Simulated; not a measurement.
# O8H4P3Cs2, PBE: a self-consistent calculation at fixed positions

Program: an electronic-structure code (development build), plane waves with its own PAW datasets. The cell is a crystal's, with a point defect. It was generated, and needn't be a real material.

## Input

Lengths are in Å, energies in eV and positions fractional. Keys for the starting density, mixing and convergence are left out.

```yaml
crystal:
  lattice:
    - [8.190501, 0.11727, -0.133498]
    - [0.094608, 6.625904, 0.118795]
    - [-1.616925, 0.064484, 4.859134]
  atoms:
    - { symbol: O, position: [0.320597, 0.742743, 0.829703] }
    - { symbol: O, position: [0.680902, 0.247701, 0.156588] }
    - { symbol: H, position: [0.342005, 0.750004, 0.198925] }
    - { symbol: H, position: [0.65243, 0.25146, 0.803007] }
    - { symbol: P, position: [0.234407, 0.750641, 0.541931] }
    - { symbol: P, position: [0.761579, 0.251641, 0.466801] }
    - { symbol: O, position: [0.393126, 0.760496, 0.389436] }
    - { symbol: O, position: [0.615867, 0.24274, 0.612659] }
    - { symbol: H, position: [0.000661, 0.491964, 0.494025] }
    - { symbol: H, position: [0.000339, 0.998567, 0.498355] }
    - { symbol: O, position: [0.127026, 0.551068, 0.422221] }
    - { symbol: O, position: [0.871612, 0.066037, 0.570424] }
    - { symbol: O, position: [0.871276, 0.452374, 0.584028] }
    - { symbol: O, position: [0.128622, 0.948201, 0.4253] }
    - { symbol: Cs, position: [0.259541, 0.250278, 0.037876] }
    - { symbol: Cs, position: [0.735662, 0.748951, 0.969199] }
    - { symbol: P, position: [0.162501, 0.751477, 0.94917] }
kpoints:
  mp_grid: { grid: [3, 3, 4], shift: [0.5, 0.0, 0.5] }
magnetization:
  spin_polarized: false
scf:
  occupations: { method: fermi_dirac }
  lower_state_search: "off"
hamiltonian:
  pseudopotentials: { kind: paw }
  xc: pbe
basis:
  ecutwfc: 420
```

## Result

- Free energy: -18212.6068 eV per cell, -1071.3298 eV per atom (its zero depends on the PAW datasets)
- Energy extrapolated to zero smearing: -18212.5267 eV per cell
- Valence electrons: 85
- k-points at the start of the run: 18
- Spin: not polarised

Electrons near each atom are the smooth valence density's integral over a sphere (radii in Å: O 0.95, H 0.66, P 1.39, Cs 1.40). The spheres may overlap, only waves up to 11 Å⁻¹ are summed, and the values aren't ionic charges.

| Atom | Electrons |
|---|---|
| O 1 | 6.23 |
| O 2 | 5.89 |
| H 3 | 1.26 |
| H 4 | 1.16 |
| P 5 | 9.44 |
| P 6 | 9.47 |
| O 7 | 5.95 |
| O 8 | 6.05 |
| H 9 | 0.66 |
| H 10 | 0.67 |
| O 11 | 5.81 |
| O 12 | 5.98 |
| O 13 | 5.79 |
| O 14 | 5.90 |
| Cs 15 | 6.70 |
| Cs 16 | 6.68 |
| P 17 | 5.64 |

Long-wave Fourier components of the smooth valence density, as its integral over the cell times exp(-iG·r), in electrons:

| h k l | d, Å | Re | Im |
|---|---|---|---|
| 1 0 0 | 7.725 | 5.01 | -3.28 |
| 0 1 0 | 6.621 | 0.15 | 3.54 |
| 1 1 0 | 5.126 | 20.6 | 1.36 |
| 1 -1 0 | 4.933 | -21.6 | -1.44 |
| 1 0 -1 | 4.889 | -5.96 | -3.29 |
| 0 0 1 | 4.830 | -14.7 | 1.19 |
| 0 1 1 | 3.971 | -2.39 | 1.83 |
| 1 -1 -1 | 3.956 | 15.8 | -0.15 |
| 1 1 -1 | 3.910 | -14.9 | 0.66 |
| 2 0 0 | 3.862 | -19.5 | -3.09 |
| 0 1 -1 | 3.836 | 1.15 | 3.06 |
| 2 0 -1 | 3.668 | -3.03 | -2.24 |
| 1 0 1 | 3.594 | -13.7 | -1.25 |
| 2 1 0 | 3.394 | -7.45 | -0.59 |

This state isn't known to be the ground state.
